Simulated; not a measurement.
# Ag6Ga8, r2SCAN: a self-consistent calculation at fixed positions

Program: an electronic-structure code (development build), plane waves with its own PAW datasets. The cell is a slab in vacuum. It was generated, and needn't be a real material.

## Input

Lengths are in Å, energies in eV and positions fractional. Keys for the starting density, mixing and convergence are left out.

```yaml
crystal:
  lattice:
    - [13.743809, 0.0, 0.0]
    - [0.184409, 8.37595, 0.0]
    - [0.0, 0.0, 20.38698872]
  atoms:
    - { symbol: Ag, position: [0.023742, 0.934889, 0.58269188] }
    - { symbol: Ag, position: [0.277625, 0.60281, 0.48686364] }
    - { symbol: Ag, position: [0.407793, 0.27402, 0.53648516] }
    - { symbol: Ag, position: [0.900755, 0.277397, 0.53648996] }
    - { symbol: Ag, position: [0.279473, 0.929702, 0.58306741] }
    - { symbol: Ag, position: [0.033871, 0.59917, 0.48734147] }
    - { symbol: Ga, position: [0.160221, 0.220834, 0.49451156] }
    - { symbol: Ga, position: [0.652052, 0.151834, 0.53213189] }
    - { symbol: Ga, position: [0.475932, 0.907318, 0.46486868] }
    - { symbol: Ga, position: [0.969491, 0.968349, 0.42020321] }
    - { symbol: Ga, position: [0.654297, 0.389215, 0.53276624] }
    - { symbol: Ga, position: [0.150195, 0.312169, 0.5809481] }
    - { symbol: Ga, position: [0.852155, 0.893113, 0.46448903] }
    - { symbol: Ga, position: [0.355223, 0.987307, 0.41693259] }
kpoints:
  mp_grid: { grid: [2, 2, 1], shift: [0.0, 0.5, 0.0] }
magnetization:
  spin_polarized: false
scf:
  occupations: { method: fermi_dirac }
  lower_state_search: "off"
hamiltonian:
  pseudopotentials: { kind: paw }
  xc: r2scan
efield:
  axis: 3
  dipole_correction: true
  amplitude: -0.298
basis:
  ecutwfc: 500
```

## Result

- Free energy: -75921.0497 eV per cell, -5422.9321 eV per atom (its zero depends on the PAW datasets)
- Energy extrapolated to zero smearing: -75920.8367 eV per cell
- Valence electrons: 218
- k-points at the start of the run: 2
- Spin: not polarised

Electrons near each atom are the smooth valence density's integral over a sphere (radii in Å: Ag 1.40, Ga 1.40). The spheres may overlap, only waves up to 11 Å⁻¹ are summed, and the values aren't ionic charges.

| Atom | Electrons |
|---|---|
| Ag 1 | 17.79 |
| Ag 2 | 17.79 |
| Ag 3 | 17.77 |
| Ag 4 | 17.77 |
| Ag 5 | 17.79 |
| Ag 6 | 17.78 |
| Ga 7 | 12.15 |
| Ga 8 | 12.05 |
| Ga 9 | 11.96 |
| Ga 10 | 12.06 |
| Ga 11 | 12.04 |
| Ga 12 | 12.16 |
| Ga 13 | 12.07 |
| Ga 14 | 11.97 |

Long-wave Fourier components of the smooth valence density, as its integral over the cell times exp(-iG·r), in electrons:

| h k l | d, Å | Re | Im |
|---|---|---|---|
| 0 0 1 | 20.387 | -204 | 17.2 |
| 1 0 0 | 13.741 | 28.9 | -42.1 |
| 1 0 1 | 11.394 | -18.7 | 42.7 |
| 1 0 -1 | 11.394 | -32.5 | 31.7 |
| 0 0 2 | 10.194 | 165 | -29.7 |
| 0 1 0 | 8.376 | 37.1 | -22.9 |
| 1 0 2 | 8.187 | 6.41 | -32.8 |
| 1 0 -2 | 8.187 | 27.6 | -15.9 |
| 0 1 1 | 7.748 | -14.0 | 21.1 |
| 0 1 -1 | 7.748 | -45.7 | 24.5 |
| 1 1 0 | 7.223 | 13.2 | 8.47 |
| 1 -1 0 | 7.083 | -11.5 | -13.8 |
| 2 0 0 | 6.870 | 11.5 | 18.9 |
| 1 1 1 | 6.808 | -5.43 | -2.54 |

This state isn't known to be the ground state.
